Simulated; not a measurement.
# Ca7I2Tl3, a composed functional: a self-consistent calculation at fixed positions

Program: an electronic-structure code (development build), plane waves with its own PAW datasets. The cell is a known structure type with other elements put in, at an estimated volume. It was generated, and needn't be a real material.

## Input

Lengths are in Å, energies in eV and positions fractional. Keys for the starting density, mixing and convergence are left out.

```yaml
crystal:
  lattice:
    - [5.286256, 0.0, 0.0]
    - [2.643128, -13.356048, 0.0]
    - [0.0, 0.0, -5.264679]
  atoms:
    - { symbol: Ca, position: [0.0, 0.0, 0.0] }
    - { symbol: I, position: [0.1027, 0.7946, 0.0] }
    - { symbol: I, position: [0.8973, 0.2054, 0.0] }
    - { symbol: Ca, position: [0.40004, 0.19992, 0.0] }
    - { symbol: Ca, position: [0.59996, 0.80008, 0.0] }
    - { symbol: Ca, position: [0.1982, 0.6036, 0.0] }
    - { symbol: Ca, position: [0.8018, 0.3964, 0.0] }
    - { symbol: Tl, position: [0.29317, 0.41366, 0.5] }
    - { symbol: Tl, position: [0.70683, 0.58634, 0.5] }
    - { symbol: Tl, position: [0.5, 0.0, 0.5] }
    - { symbol: Ca, position: [0.0998, 0.8004, 0.5] }
    - { symbol: Ca, position: [0.9002, 0.1996, 0.5] }
kpoints:
  mp_grid: { grid: [4, 2, 4], shift: [0.0, 0.5, 0.0] }
magnetization:
  spin_polarized: false
scf:
  occupations: { method: fermi_dirac }
  lower_state_search: "off"
hamiltonian:
  pseudopotentials: { kind: paw }
  xc: { exchange: { slater: 0.36, rpbe: 0.64 }, correlation: vwn5 }
basis:
  ecutwfc: 420
```

## Result

- Free energy: -61950.1446 eV per cell, -5162.5121 eV per atom (its zero depends on the PAW datasets)
- Energy extrapolated to zero smearing: -61950.0087 eV per cell
- Valence electrons: 143
- k-points at the start of the run: 12
- Spin: not polarised

Electrons near each atom are the smooth valence density's integral over a sphere (radii in Å: Ca 1.40, I 1.40, Tl 1.40). The spheres may overlap, only waves up to 11 Å⁻¹ are summed, and the values aren't ionic charges.

| Atom | Electrons |
|---|---|
| Ca 1 | 8.60 |
| I 2 | 15.62 |
| I 3 | 15.62 |
| Ca 4 | 8.69 |
| Ca 5 | 8.69 |
| Ca 6 | 8.56 |
| Ca 7 | 8.56 |
| Tl 8 | 11.26 |
| Tl 9 | 11.26 |
| Tl 10 | 11.27 |
| Ca 11 | 8.70 |
| Ca 12 | 8.70 |

Long-wave Fourier components of the smooth valence density, as its integral over the cell times exp(-iG·r), in electrons:

| h k l | d, Å | Re | Im |
|---|---|---|---|
| 0 1 0 | 13.356 | 6.45 | 0.00 |
| 0 2 0 | 6.678 | -18.0 | 0.00 |
| 0 0 1 | 5.265 | 20.3 | 0.00 |
| 1 0 0 | 5.186 | 19.0 | 0.00 |
| 1 1 0 | 5.186 | 19.0 | 0.00 |
| 0 1 1 | 4.898 | 10.1 | 0.00 |
| 0 1 -1 | 4.898 | 10.1 | 0.00 |
| 1 2 0 | 4.545 | -9.73 | 0.00 |
| 1 -1 0 | 4.545 | -9.73 | 0.00 |
| 0 3 0 | 4.452 | -19.7 | 0.00 |
| 0 2 1 | 4.134 | -28.5 | 0.00 |
| 0 2 -1 | 4.134 | -28.5 | 0.00 |
| 1 3 0 | 3.758 | -29.5 | 0.00 |
| 1 -2 0 | 3.758 | -29.5 | 0.00 |

This state isn't known to be the ground state.
